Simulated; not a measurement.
# NbS, a composed functional: a self-consistent calculation at fixed positions

Program: an electronic-structure code (development build), plane waves with its own PAW datasets. The cell is a known structure type with other elements put in, then strained and with its atoms displaced. It was generated, and needn't be a real material.

## Input

Lengths are in Å, energies in eV and positions fractional. Keys for the starting density, mixing and convergence are left out.

```yaml
crystal:
  lattice:
    - [0.05734, 2.595829, 2.599145]
    - [2.616576, 0.039902, 2.616583]
    - [2.656868, 2.653559, -0.000389]
  atoms:
    - { symbol: Nb, position: [0.058389, 0.001916, 0.990601] }
    - { symbol: S, position: [0.266659, 0.245181, 0.281051] }
kpoints:
  mp_grid: { grid: [6, 6, 6], shift: [0.0, 0.0, 0.5] }
magnetization:
  spin_polarized: false
scf:
  occupations: { method: fermi_dirac, width: 0.0293 }
  lower_state_search: "off"
hamiltonian:
  pseudopotentials: { kind: paw }
  xc: { exchange: r2scan, correlation: pbe }
basis:
  ecutwfc: 500
```

## Result

- Free energy: -5469.4492 eV per cell, -2734.7246 eV per atom (its zero depends on the PAW datasets)
- Energy extrapolated to zero smearing: -5469.4465 eV per cell
- Valence electrons: 19
- k-points at the start of the run: 108
- Spin: not polarised

Electrons near each atom are the smooth valence density's integral over a sphere (radii in Å: Nb 1.40, S 1.32). The spheres may overlap, only waves up to 11 Å⁻¹ are summed, and the values aren't ionic charges.

| Atom | Electrons |
|---|---|
| Nb 1 | 11.92 |
| S 2 | 6.19 |

Long-wave Fourier components of the smooth valence density, as the integral over the cell of the density times exp(-iG·r), in electrons:

| h k l | d, Å | Re | Im |
|---|---|---|---|
| 0 0 1 | 3.048 | 6.37 | -2.27 |
| 1 1 1 | 3.047 | 7.31 | 0.47 |
| 0 1 0 | 2.986 | 6.85 | -2.72 |
| 1 0 0 | 2.959 | 6.01 | -4.99 |
| 1 1 0 | 2.608 | 3.34 | -2.01 |
| 0 1 1 | 2.607 | 3.76 | 0.63 |
| 1 0 1 | 2.603 | 3.57 | -1.15 |
| 1 1 2 | 1.877 | 3.63 | -1.10 |
| 1 2 1 | 1.850 | 3.52 | -1.17 |
| 0 1 -1 | 1.849 | 3.63 | -0.10 |
| 1 0 -1 | 1.837 | 3.35 | -1.23 |
| 2 1 1 | 1.836 | 2.94 | -2.20 |
| 1 -1 0 | 1.808 | 3.34 | -1.12 |
| 1 2 2 | 1.590 | 2.02 | -0.56 |

This state isn't known to be the ground state.
